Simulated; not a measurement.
# NbSe2Co2, r2SCAN: a self-consistent calculation at fixed positions

Program: an electronic-structure code (development build), plane waves with its own PAW datasets. The cell is a known structure type with other elements put in, at an estimated volume. It was generated, and needn't be a real material.

## Input

Lengths are in Å, energies in eV and positions fractional. Keys for the starting density, mixing and convergence are left out.

```yaml
crystal:
  lattice:
    - [0.0, 3.684311, 0.0]
    - [3.684311, 0.0, 0.0]
    - [1.842155, 1.842155, -6.462064]
  atoms:
    - { symbol: Nb, position: [0.0, 0.0, 0.0] }
    - { symbol: Se, position: [0.3537, 0.3537, 0.2926] }
    - { symbol: Se, position: [0.6463, 0.6463, 0.7074] }
    - { symbol: Co, position: [0.75, 0.25, 0.5] }
    - { symbol: Co, position: [0.25, 0.75, 0.5] }
kpoints:
  mp_grid: { grid: [5, 5, 3], shift: [0.0, 0.0, 0.5] }
magnetization:
  spin_polarized: false
scf:
  occupations: { method: fermi_dirac }
  lower_state_search: "off"
hamiltonian:
  pseudopotentials: { kind: paw }
  xc: r2scan
basis:
  ecutwfc: 500
```

## Result

- Free energy: -25780.5631 eV per cell, -5156.1126 eV per atom (its zero depends on the PAW datasets)
- Energy extrapolated to zero smearing: -25780.4414 eV per cell
- Valence electrons: 79
- k-points at the start of the run: 24
- Spin: not polarised

Electrons near each atom are the smooth valence density's integral over a sphere (radii in Å: Nb 1.40, Se 1.40, Co 1.39). The spheres may overlap, only waves up to 11 Å⁻¹ are summed, and the values aren't ionic charges.

| Atom | Electrons |
|---|---|
| Nb 1 | 10.87 |
| Se 2 | 15.46 |
| Se 3 | 15.46 |
| Co 4 | 17.30 |
| Co 5 | 17.30 |

Long-wave Fourier components of the smooth valence density, as its integral over the cell times exp(-iG·r), in electrons:

| h k l | d, Å | Re | Im |
|---|---|---|---|
| 0 0 1 | 6.462 | -28.3 | 0.00 |
| 0 1 0 | 3.543 | -6.68 | 0.00 |
| 0 1 1 | 3.543 | -6.68 | 0.00 |
| 1 0 0 | 3.543 | -6.68 | 0.00 |
| 1 0 1 | 3.543 | -6.68 | 0.00 |
| 0 0 2 | 3.231 | 14.1 | 0.00 |
| 0 1 2 | 2.800 | 25.4 | 0.00 |
| 1 0 2 | 2.800 | 25.4 | 0.00 |
| 0 1 -1 | 2.800 | 25.4 | 0.00 |
| 1 0 -1 | 2.800 | 25.4 | 0.00 |
| 1 -1 0 | 2.605 | 1.82 | 0.00 |
| 1 1 1 | 2.605 | 1.82 | 0.00 |
| 1 1 0 | 2.416 | 22.4 | 0.00 |
| 1 1 2 | 2.416 | 22.4 | 0.00 |

This state isn't known to be the ground state.
